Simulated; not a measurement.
# Cd6In4, revPBE: a self-consistent calculation at fixed positions

Program: an electronic-structure code (development build), plane waves with its own PAW datasets. The cell is a known structure type with other elements put in, then strained and with its atoms displaced. It was generated, and needn't be a real material.

## Input

Lengths are in Å, energies in eV and positions fractional. Keys for the starting density, mixing and convergence are left out.

```yaml
crystal:
  lattice:
    - [-0.012211, 6.988248, 0.083907]
    - [6.089755, -3.50472, -0.154066]
    - [4.059094, -0.085005, -6.772908]
  atoms:
    - { symbol: Cd, position: [0.747051, 0.332473, 0.009796] }
    - { symbol: Cd, position: [0.595542, 0.348032, 0.499532] }
    - { symbol: Cd, position: [0.074399, 0.996253, 0.004261] }
    - { symbol: Cd, position: [0.909299, 0.009555, 0.485658] }
    - { symbol: Cd, position: [0.405445, 0.656223, 0.987989] }
    - { symbol: Cd, position: [0.255364, 0.665351, 0.496661] }
    - { symbol: In, position: [0.456653, 0.091611, 0.874063] }
    - { symbol: In, position: [0.633332, 0.104348, 0.363991] }
    - { symbol: In, position: [0.111638, 0.406763, 0.885836] }
    - { symbol: In, position: [0.281902, 0.394697, 0.377538] }
kpoints:
  mp_grid: { grid: [3, 4, 3], shift: [0.0, 0.0, 0.5] }
magnetization:
  spin_polarized: false
scf:
  occupations: { method: fermi_dirac }
  lower_state_search: "off"
hamiltonian:
  pseudopotentials: { kind: paw }
  xc: revpbe
basis:
  ecutwfc: 420
```

## Result

- Free energy: -71966.6384 eV per cell, -7196.6638 eV per atom (its zero depends on the PAW datasets)
- Energy extrapolated to zero smearing: -71966.5582 eV per cell
- Valence electrons: 172
- k-points at the start of the run: 19
- Spin: not polarised

Electrons near each atom are the smooth valence density's integral over a sphere (radii in Å: Cd 1.40, In 1.40). The spheres may overlap, only waves up to 11 Å⁻¹ are summed, and the values aren't ionic charges.

| Atom | Electrons |
|---|---|
| Cd 1 | 19.08 |
| Cd 2 | 18.99 |
| Cd 3 | 18.86 |
| Cd 4 | 18.96 |
| Cd 5 | 19.00 |
| Cd 6 | 18.91 |
| In 7 | 11.78 |
| In 8 | 11.93 |
| In 9 | 11.91 |
| In 10 | 11.82 |

Long-wave Fourier components of the smooth valence density, as its integral over the cell times exp(-iG·r), in electrons:

| h k l | d, Å | Re | Im |
|---|---|---|---|
| 0 0 1 | 6.696 | 0.92 | -3.25 |
| 0 1 1 | 5.853 | -2.55 | -1.60 |
| 1 0 0 | 5.811 | -11.2 | -11.0 |
| 1 -1 0 | 5.761 | -12.9 | 14.0 |
| 1 -1 -1 | 5.263 | -9.60 | -0.86 |
| 0 1 0 | 5.160 | -2.28 | -25.0 |
| 1 0 1 | 5.157 | 13.5 | -4.65 |
| 0 1 2 | 3.909 | 12.7 | 0.79 |
| 1 0 -1 | 3.885 | -0.95 | -7.76 |
| 1 -1 1 | 3.813 | -0.99 | -9.58 |
| 1 -2 -1 | 3.513 | 0.73 | -64.2 |
| 1 1 1 | 3.503 | 1.18 | -56.5 |
| 2 -1 0 | 3.493 | 62.0 | 2.17 |
| 1 -1 -2 | 3.397 | 14.8 | 10.2 |

This state isn't known to be the ground state.
